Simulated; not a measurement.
# TaGa3, r2SCAN: a self-consistent calculation at fixed positions

Program: an electronic-structure code (development build), plane waves with its own PAW datasets. The cell matches entry 1561490 of the Crystallography Open Database, at 1.012 times its volume per atom.

## Input

Lengths are in Å, energies in eV and positions fractional. Keys for the starting density, mixing and convergence are left out.

```yaml
crystal:
  lattice:
    - [0.0, 3.785159, 0.0]
    - [3.785159, 0.0, 0.0]
    - [1.89258, 1.89258, -4.381677]
  atoms:
    - { symbol: Ta, position: [0.0, 0.0, 0.0] }
    - { symbol: Ga, position: [0.5, 0.5, 0.0] }
    - { symbol: Ga, position: [0.25, 0.75, 0.5] }
    - { symbol: Ga, position: [0.75, 0.25, 0.5] }
kpoints:
  mp_grid: { grid: [5, 5, 4], shift: [0.5, 0.5, 0.5] }
magnetization:
  spin_polarized: false
scf:
  occupations: { method: fermi_dirac }
  lower_state_search: "off"
hamiltonian:
  pseudopotentials: { kind: paw }
  xc: r2scan
basis:
  ecutwfc: 500
```

## Result

- Free energy: -21315.9636 eV per cell, -5328.9909 eV per atom (its zero depends on the PAW datasets)
- Energy extrapolated to zero smearing: -21315.9546 eV per cell
- Valence electrons: 52
- k-points at the start of the run: 30
- Spin: not polarised

Electrons near each atom are the smooth valence density's integral over a sphere (radii in Å: Ta 1.40, Ga 1.40). The spheres may overlap, only waves up to 11 Å⁻¹ are summed, and the values aren't ionic charges.

| Atom | Electrons |
|---|---|
| Ta 1 | 11.24 |
| Ga 2 | 12.29 |
| Ga 3 | 12.22 |
| Ga 4 | 12.22 |

Long-wave Fourier components of the smooth valence density, as its integral over the cell times exp(-iG·r), in electrons:

| h k l | d, Å | Re | Im |
|---|---|---|---|
| 0 0 1 | 4.382 | -1.52 | 0.00 |
| 0 1 0 | 3.475 | -2.07 | 0.00 |
| 1 0 0 | 3.475 | -2.07 | 0.00 |
| 1 0 1 | 3.475 | -2.07 | 0.00 |
| 0 1 1 | 3.475 | -2.07 | 0.00 |
| 1 1 1 | 2.676 | -2.85 | 0.00 |
| 1 -1 0 | 2.676 | -2.86 | 0.00 |
| 0 1 -1 | 2.313 | -3.34 | 0.00 |
| 0 1 2 | 2.313 | -3.34 | 0.00 |
| 1 0 2 | 2.313 | -3.34 | 0.00 |
| 1 0 -1 | 2.313 | -3.34 | 0.00 |
| 1 1 0 | 2.284 | 27.3 | 0.00 |
| 1 1 2 | 2.284 | 27.3 | 0.00 |
| 1 -1 1 | 2.284 | 27.3 | 0.00 |

This state isn't known to be the ground state.
